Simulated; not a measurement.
# SH2, LDA: a self-consistent calculation at fixed positions

Program: an electronic-structure code (development build), plane waves with its own PAW datasets. The system is an isolated atom, molecule or cluster in a periodic box.

## Input

Lengths are in Å, energies in eV and positions fractional. Keys for the starting density, mixing and convergence are left out.

```yaml
crystal:
  lattice:
    - [9.189277, 0.0, 0.0]
    - [0.0, 9.543592, 0.0]
    - [0.0, 0.0, 10.385685]
  atoms:
    - { symbol: S, position: [0.538080181, 0.555229366, 0.463633559] }
    - { symbol: H, position: [0.478252641, 0.530721277, 0.591292307] }
    - { symbol: H, position: [0.461919819, 0.444770634, 0.408707693] }
kpoints:
  mp_grid: { grid: [1, 1, 1], shift: [0.0, 0.0, 0.0] }
magnetization:
  spin_polarized: false
scf:
  occupations: { method: fermi_dirac, width: 0.0131 }
  lower_state_search: "off"
hamiltonian:
  pseudopotentials: { kind: paw }
  xc: lda
basis:
  ecutwfc: 420
```

## Result

- Free energy: -900.4943 eV per cell, -300.1648 eV per atom (its zero depends on the PAW datasets)
- Energy extrapolated to zero smearing: -900.4943 eV per cell
- Valence electrons: 8
- k-points at the start of the run: 1
- Spin: not polarised

Electrons near each atom are the smooth valence density's integral over a sphere (radii in Å: S 1.32, H 0.66). The spheres may overlap, only waves up to 11 Å⁻¹ are summed, and the values aren't ionic charges.

| Atom | Electrons |
|---|---|
| S 1 | 5.46 |
| H 2 | 0.64 |
| H 3 | 0.70 |

Long-wave Fourier components of the smooth valence density, as its integral over the cell times exp(-iG·r), in electrons:

| h k l | d, Å | Re | Im |
|---|---|---|---|
| 0 0 1 | 10.386 | -7.10 | -1.31 |
| 0 1 0 | 9.544 | -6.98 | 1.80 |
| 1 0 0 | 9.189 | -7.12 | 1.02 |
| 0 1 1 | 7.027 | 6.41 | -0.54 |
| 0 1 -1 | 7.027 | 5.99 | -2.74 |
| 1 0 1 | 6.882 | 6.54 | 0.20 |
| 1 0 -1 | 6.882 | 6.11 | -2.10 |
| 1 1 0 | 6.620 | 5.84 | -2.47 |
| 1 -1 0 | 6.620 | 6.60 | 0.72 |
| 1 1 1 | 5.582 | -5.54 | 1.43 |
| 1 1 -1 | 5.582 | -4.83 | 3.13 |
| 1 -1 1 | 5.582 | -5.87 | -1.71 |
| 1 -1 -1 | 5.582 | -5.86 | 0.45 |
| 0 0 2 | 5.193 | 4.91 | 2.07 |

This state isn't known to be the ground state.
